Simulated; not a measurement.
# Cs2NiS4, a composed functional: a self-consistent calculation at fixed positions

Program: an electronic-structure code (development build), plane waves with its own PAW datasets. The cell is a slab in vacuum. It was generated, and needn't be a real material.

## Input

Lengths are in Å, energies in eV and positions fractional. Keys for the starting density, mixing and convergence are left out.

```yaml
crystal:
  lattice:
    - [4.508821, 0.0, 0.0]
    - [2.428073, 7.80318, 0.0]
    - [0.0, 0.0, 20.3817252]
  atoms:
    - { symbol: Cs, position: [0.305773, 0.294492, 0.41704026] }
    - { symbol: Cs, position: [0.638078, 0.753236, 0.47534964] }
    - { symbol: Ni, position: [0.900012, 0.12991, 0.5502299] }
    - { symbol: S, position: [0.967846, 0.058596, 0.44547638] }
    - { symbol: S, position: [0.43653, 0.121688, 0.54630768] }
    - { symbol: S, position: [0.003481, 0.845775, 0.58295974] }
    - { symbol: S, position: [0.745667, 0.37204, 0.52195215] }
kpoints:
  mp_grid: { grid: [4, 3, 1], shift: [0.5, 0.0, 0.0] }
magnetization:
  spin_polarized: false
scf:
  occupations: { method: fermi_dirac }
  lower_state_search: "off"
hamiltonian:
  pseudopotentials: { kind: paw }
  xc: { exchange: r2scan, correlation: pbe }
efield:
  axis: 3
  dipole_correction: true
basis:
  ecutwfc: 500
```

## Result

- Free energy: -20838.8772 eV per cell, -2976.9825 eV per atom (its zero depends on the PAW datasets)
- Energy extrapolated to zero smearing: -20838.7940 eV per cell
- Valence electrons: 60
- k-points at the start of the run: 6
- Spin: not polarised

Electrons near each atom are the smooth valence density's integral over a sphere (radii in Å: Cs 1.40, Ni 1.38, S 1.32). The spheres may overlap, only waves up to 11 Å⁻¹ are summed, and the values aren't ionic charges.

| Atom | Electrons |
|---|---|
| Cs 1 | 6.80 |
| Cs 2 | 6.74 |
| Ni 3 | 18.26 |
| S 4 | 5.35 |
| S 5 | 5.29 |
| S 6 | 5.09 |
| S 7 | 5.46 |

Long-wave Fourier components of the smooth valence density, as its integral over the cell times exp(-iG·r), in electrons:

| h k l | d, Å | Re | Im |
|---|---|---|---|
| 0 0 1 | 20.382 | -55.4 | 3.46 |
| 0 0 2 | 10.191 | 43.2 | -6.86 |
| 0 1 0 | 7.803 | 18.1 | -17.3 |
| 0 1 1 | 7.287 | -16.6 | 20.8 |
| 0 1 -1 | 7.287 | -16.9 | 11.0 |
| 0 0 3 | 6.794 | -27.0 | 9.96 |
| 0 1 2 | 6.196 | 11.5 | -21.0 |
| 0 1 -2 | 6.196 | 14.7 | -3.70 |
| 0 1 3 | 5.124 | -3.09 | 17.9 |
| 0 1 -3 | 5.124 | -12.8 | -3.08 |
| 0 0 4 | 5.095 | 11.1 | -12.3 |
| 1 1 0 | 4.357 | 12.7 | -1.73 |
| 1 0 0 | 4.305 | 11.7 | 11.4 |
| 0 1 4 | 4.266 | -6.67 | -12.7 |

This state isn't known to be the ground state.
